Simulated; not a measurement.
# BaAg2CrS, PBE with spin-orbit coupling: a self-consistent calculation at fixed positions

Program: an electronic-structure code (development build), plane waves with its own PAW datasets. The cell is a crystal's, with a point defect. It was generated, and needn't be a real material.

## Input

Lengths are in Å, energies in eV and positions fractional. Keys for the starting density, mixing and convergence are left out.

```yaml
crystal:
  lattice:
    - [4.458004, 0.004233, 0.069244]
    - [-2.225336, 3.861952, -0.019913]
    - [0.113576, 0.027858, 7.12889]
  atoms:
    - { symbol: Ba, position: [0.04214, 0.997573, 0.946794] }
    - { symbol: Ag, position: [0.425235, 0.701499, 0.604888] }
    - { symbol: Ag, position: [0.704826, 0.237273, 0.410601] }
    - { symbol: Cr, position: [0.311367, 0.673091, 0.198206], spin: 3, spin_axis: [-0.88885, 0.13491, 0.43789] }
    - { symbol: S, position: [0.71514, 0.441102, 0.767984] }
kpoints:
  mp_grid: { grid: [5, 5, 3], shift: [0.0, 0.5, 0.0] }
magnetization:
  noncollinear: true
  spin_orbit: true
scf:
  occupations: { method: fermi_dirac }
hamiltonian:
  pseudopotentials: { kind: paw_fr }
  xc: pbe
basis:
  ecutwfc: 420
```

## Result

- Free energy: -25418.2515 eV per cell, -5083.6503 eV per atom (its zero depends on the PAW datasets)
- Energy extrapolated to zero smearing: -25418.2132 eV per cell
- Valence electrons: 68
- k-points at the start of the run: 75
- Spin: spinor wavefunctions
- Total spin moment of the cell: about (-4.5, 0.7, 2.2) μB

Electrons near each atom are the smooth valence density's integral over a sphere (radii in Å: Ba 1.40, Ag 1.40, Cr 1.40, S 1.32). The spheres may overlap, only waves up to 11 Å⁻¹ are summed, and the values aren't ionic charges. The spin moments are the program's own, under a smooth weight round each atom that overlaps its neighbours', so an atom can show some of a neighbour's spin and they needn't add up to the total.

| Atom | Electrons | Spin moment (x, y, z), μB |
|---|---|---|
| Ba 1 | 7.56 | -0.09, 0.01, 0.04 |
| Ag 2 | 18.09 | -0.02, 0.00, 0.01 |
| Ag 3 | 18.08 | -0.04, 0.01, 0.02 |
| Cr 4 | 12.94 | -3.31, 0.50, 1.63 |
| S 5 | 5.47 | -0.02, 0.00, 0.01 |

Long-wave Fourier components of the smooth valence density, as its integral over the cell times exp(-iG·r), in electrons:

| h k l | d, Å | Re | Im |
|---|---|---|---|
| 0 0 1 | 7.126 | -16.5 | -3.03 |
| 0 1 0 | 3.864 | -6.63 | 7.63 |
| 1 0 0 | 3.863 | -17.2 | -0.16 |
| 1 -1 0 | 3.858 | -19.5 | 14.6 |
| 0 0 2 | 3.563 | 1.56 | -3.50 |
| 1 0 1 | 3.442 | 14.8 | -11.1 |
| 1 -1 1 | 3.426 | 16.1 | 5.50 |
| 0 1 1 | 3.408 | -1.34 | 3.66 |
| 0 1 -1 | 3.386 | 10.1 | 4.20 |
| 1 -1 -1 | 3.360 | 13.5 | -20.1 |
| 1 0 -1 | 3.353 | 16.0 | -8.59 |
| 1 0 2 | 2.661 | -18.7 | 17.7 |
| 1 -1 2 | 2.648 | 19.5 | -5.30 |
| 0 1 2 | 2.630 | 32.0 | 0.20 |

This state isn't known to be the ground state.
